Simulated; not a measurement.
# N4Tb2, PBEsol: a self-consistent calculation at fixed positions

Program: an electronic-structure code (development build), plane waves with its own PAW datasets. The cell is a known structure type with other elements put in, at an estimated volume. It was generated, and needn't be a real material.

## Input

Lengths are in Å, energies in eV and positions fractional. Keys for the starting density, mixing and convergence are left out.

```yaml
crystal:
  lattice:
    - [0.0, 3.401414, 3.401414]
    - [3.401414, 0.0, 3.401414]
    - [3.401414, 3.401414, 0.0]
  atoms:
    - { symbol: "N", position: [0.625, 0.625, 0.625] }
    - { symbol: "N", position: [0.125, 0.625, 0.625] }
    - { symbol: "N", position: [0.625, 0.625, 0.125] }
    - { symbol: "N", position: [0.625, 0.125, 0.625] }
    - { symbol: Tb, position: [0.0, 0.0, 0.0] }
    - { symbol: Tb, position: [0.25, 0.25, 0.25] }
kpoints:
  mp_grid: { grid: [5, 5, 5], shift: [0.0, 0.0, 0.0] }
magnetization:
  spin_polarized: false
scf:
  occupations: { method: fermi_dirac, width: 0.0203 }
  lower_state_search: "off"
hamiltonian:
  pseudopotentials: { kind: paw }
  xc: pbesol
basis:
  ecutwfc: 420
```

## Result

- Free energy: -21171.9198 eV per cell, -3528.6533 eV per atom (its zero depends on the PAW datasets)
- Energy extrapolated to zero smearing: -21171.8808 eV per cell
- Valence electrons: 58
- k-points at the start of the run: 10
- Spin: not polarised

Electrons near each atom are the smooth valence density's integral over a sphere (radii in Å: N 1.02, Tb 1.40). The spheres may overlap, only waves up to 11 Å⁻¹ are summed, and the values aren't ionic charges.

| Atom | Electrons |
|---|---|
| N 1 | 4.32 |
| N 2 | 4.32 |
| N 3 | 4.32 |
| N 4 | 4.32 |
| Tb 5 | 16.94 |
| Tb 6 | 16.94 |

Long-wave Fourier components of the smooth valence density, as its integral over the cell times exp(-iG·r), in electrons:

| h k l | d, Å | Re | Im |
|---|---|---|---|
| 0 0 1 | 3.928 | 8.26 | -8.26 |
| 0 1 0 | 3.928 | 8.26 | -8.26 |
| 1 0 0 | 3.928 | 8.26 | -8.26 |
| 1 1 1 | 3.928 | 8.26 | 8.26 |
| 0 1 -1 | 2.405 | 19.0 | 0.00 |
| 1 0 -1 | 2.405 | 19.0 | 0.00 |
| 1 1 2 | 2.405 | 19.0 | 0.00 |
| 1 2 1 | 2.405 | 19.0 | 0.00 |
| 1 -1 0 | 2.405 | 19.0 | 0.00 |
| 2 1 1 | 2.405 | 19.0 | 0.00 |
| 0 1 2 | 2.051 | 10.9 | 10.9 |
| 0 2 1 | 2.051 | 10.9 | 10.9 |
| 1 0 2 | 2.051 | 10.9 | 10.9 |
| 1 1 -1 | 2.051 | 10.9 | -10.9 |

This state isn't known to be the ground state.
